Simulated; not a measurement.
# In3Co3Sm3, PBE: a self-consistent calculation at fixed positions

Program: an electronic-structure code (development build), plane waves with its own PAW datasets. The cell is disordered. It was generated, and needn't be a real material.

## Input

Lengths are in Å, energies in eV and positions fractional. Keys for the starting density, mixing and convergence are left out.

```yaml
crystal:
  lattice:
    - [6.34715, 0.007056, 0.351605]
    - [-0.686923, 7.033357, -0.330184]
    - [0.303961, 0.683439, 4.490816]
  atoms:
    - { symbol: In, position: [0.027282, 0.093454, 0.124222] }
    - { symbol: In, position: [0.892635, 0.853105, 0.757786] }
    - { symbol: In, position: [0.030628, 0.722529, 0.254061] }
    - { symbol: Co, position: [0.793152, 0.404124, 0.348636] }
    - { symbol: Co, position: [0.538753, 0.925439, 0.585444] }
    - { symbol: Co, position: [0.217186, 0.110105, 0.585406] }
    - { symbol: Sm, position: [0.122831, 0.474256, 0.774102] }
    - { symbol: Sm, position: [0.492639, 0.674823, 0.13452] }
    - { symbol: Sm, position: [0.54976, 0.250854, 0.913992] }
kpoints:
  mp_grid: { grid: [3, 3, 4], shift: [0.0, 0.0, 0.5] }
magnetization:
  spin_polarized: false
scf:
  occupations: { method: fermi_dirac }
  lower_state_search: "off"
hamiltonian:
  pseudopotentials: { kind: paw }
  xc: pbe
basis:
  ecutwfc: 420
```

## Result

- Free energy: -56888.3412 eV per cell, -6320.9268 eV per atom (its zero depends on the PAW datasets)
- Energy extrapolated to zero smearing: -56887.1622 eV per cell
- Valence electrons: 138
- k-points at the start of the run: 18
- Spin: not polarised

Electrons near each atom are the smooth valence density's integral over a sphere (radii in Å: In 1.40, Co 1.39, Sm 1.40). The spheres may overlap, only waves up to 11 Å⁻¹ are summed, and the values aren't ionic charges.

| Atom | Electrons |
|---|---|
| In 1 | 11.75 |
| In 2 | 11.85 |
| In 3 | 11.89 |
| Co 4 | 16.40 |
| Co 5 | 16.42 |
| Co 6 | 16.56 |
| Sm 7 | 13.84 |
| Sm 8 | 13.80 |
| Sm 9 | 13.72 |

Long-wave Fourier components of the smooth valence density, as its integral over the cell times exp(-iG·r), in electrons:

| h k l | d, Å | Re | Im |
|---|---|---|---|
| 0 1 0 | 6.997 | 7.81 | -1.63 |
| 1 0 0 | 6.271 | 6.38 | 0.61 |
| 1 -1 0 | 4.952 | -1.33 | -7.93 |
| 0 0 1 | 4.492 | -7.07 | 4.97 |
| 1 1 0 | 4.431 | -9.54 | -9.70 |
| 0 1 1 | 3.984 | -5.20 | 16.8 |
| 1 0 1 | 3.904 | 12.1 | -4.87 |
| 0 1 -1 | 3.604 | -18.9 | -15.7 |
| 0 2 0 | 3.499 | 1.91 | 2.88 |
| 1 1 1 | 3.448 | -0.39 | -8.84 |
| 1 0 -1 | 3.442 | -13.2 | 7.86 |
| 1 -1 1 | 3.372 | 3.81 | 10.4 |
| 1 -1 -1 | 3.284 | 17.5 | 2.05 |
| 1 -2 0 | 3.212 | 40.4 | -0.95 |

This state isn't known to be the ground state.
